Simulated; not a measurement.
# N4S4Sr2C4, r2SCAN: a self-consistent calculation at fixed positions

Program: an electronic-structure code (development build), plane waves with its own PAW datasets. The cell is strained, with displaced atoms. It was generated, and needn't be a real material.

## Input

Lengths are in Å, energies in eV and positions fractional. Keys for the starting density, mixing and convergence are left out.

```yaml
crystal:
  lattice:
    - [4.920145, 3.305143, -0.014879]
    - [4.910508, -3.290816, -0.00982]
    - [0.2046, 0.006522, -8.115241]
  atoms:
    - { symbol: "N", position: [0.71508, 0.159183, 0.448456] }
    - { symbol: "N", position: [0.83455, 0.28396, 0.044229] }
    - { symbol: "N", position: [0.264084, 0.834403, 0.54894] }
    - { symbol: "N", position: [0.148741, 0.738522, 0.940797] }
    - { symbol: S, position: [0.24993, 0.350409, 0.327677] }
    - { symbol: S, position: [0.660974, 0.746818, 0.175779] }
    - { symbol: S, position: [0.765026, 0.640085, 0.67533] }
    - { symbol: S, position: [0.346027, 0.245084, 0.82255] }
    - { symbol: Sr, position: [0.106343, 0.88882, 0.254433] }
    - { symbol: Sr, position: [0.909043, 0.088701, 0.759612] }
    - { symbol: C, position: [0.511031, 0.235576, 0.398092] }
    - { symbol: C, position: [0.752297, 0.479559, 0.098332] }
    - { symbol: C, position: [0.490631, 0.757017, 0.608356] }
    - { symbol: C, position: [0.238776, 0.519482, 0.893067] }
kpoints:
  mp_grid: { grid: [4, 4, 3], shift: [0.5, 0.5, 0.5] }
magnetization:
  spin_polarized: false
scf:
  occupations: { method: fermi_dirac }
  lower_state_search: "off"
hamiltonian:
  pseudopotentials: { kind: paw }
  xc: r2scan
basis:
  ecutwfc: 500
```

## Result

- Free energy: -13285.7886 eV per cell, -948.9849 eV per atom (its zero depends on the PAW datasets)
- Energy extrapolated to zero smearing: -13285.7886 eV per cell
- Valence electrons: 80
- k-points at the start of the run: 24
- Spin: not polarised

Electrons near each atom are the smooth valence density's integral over a sphere (radii in Å: N 1.02, S 1.32, Sr 1.40, C 1.06). The spheres may overlap, only waves up to 11 Å⁻¹ are summed, and the values aren't ionic charges.

| Atom | Electrons |
|---|---|
| N 1 | 5.29 |
| N 2 | 5.39 |
| N 3 | 5.00 |
| N 4 | 5.17 |
| S 5 | 5.86 |
| S 6 | 5.76 |
| S 7 | 5.70 |
| S 8 | 5.71 |
| Sr 9 | 7.98 |
| Sr 10 | 8.02 |
| C 11 | 4.89 |
| C 12 | 4.93 |
| C 13 | 4.30 |
| C 14 | 4.53 |

Long-wave Fourier components of the smooth valence density, as the integral over the cell of the density times exp(-iG·r), in electrons:

| h k l | d, Å | Re | Im |
|---|---|---|---|
| 0 0 1 | 8.115 | 0.12 | 0.66 |
| 1 0 0 | 5.484 | 4.72 | -0.27 |
| 0 1 0 | 5.469 | 3.71 | 0.84 |
| 1 1 0 | 4.913 | 13.2 | 0.89 |
| 1 0 1 | 4.579 | 8.40 | 2.18 |
| 0 1 1 | 4.565 | -7.47 | 0.18 |
| 1 0 -1 | 4.509 | 8.69 | -0.09 |
| 0 1 -1 | 4.506 | -8.19 | -0.67 |
| 1 1 1 | 4.256 | 0.76 | -0.70 |
| 1 1 -1 | 4.152 | 0.22 | -1.31 |
| 0 0 2 | 4.057 | -4.93 | 1.91 |
| 1 -1 0 | 3.298 | -1.68 | -2.11 |
| 1 0 2 | 3.288 | 7.21 | 1.86 |
| 0 1 2 | 3.281 | 7.13 | 0.27 |

This state isn't known to be the ground state.
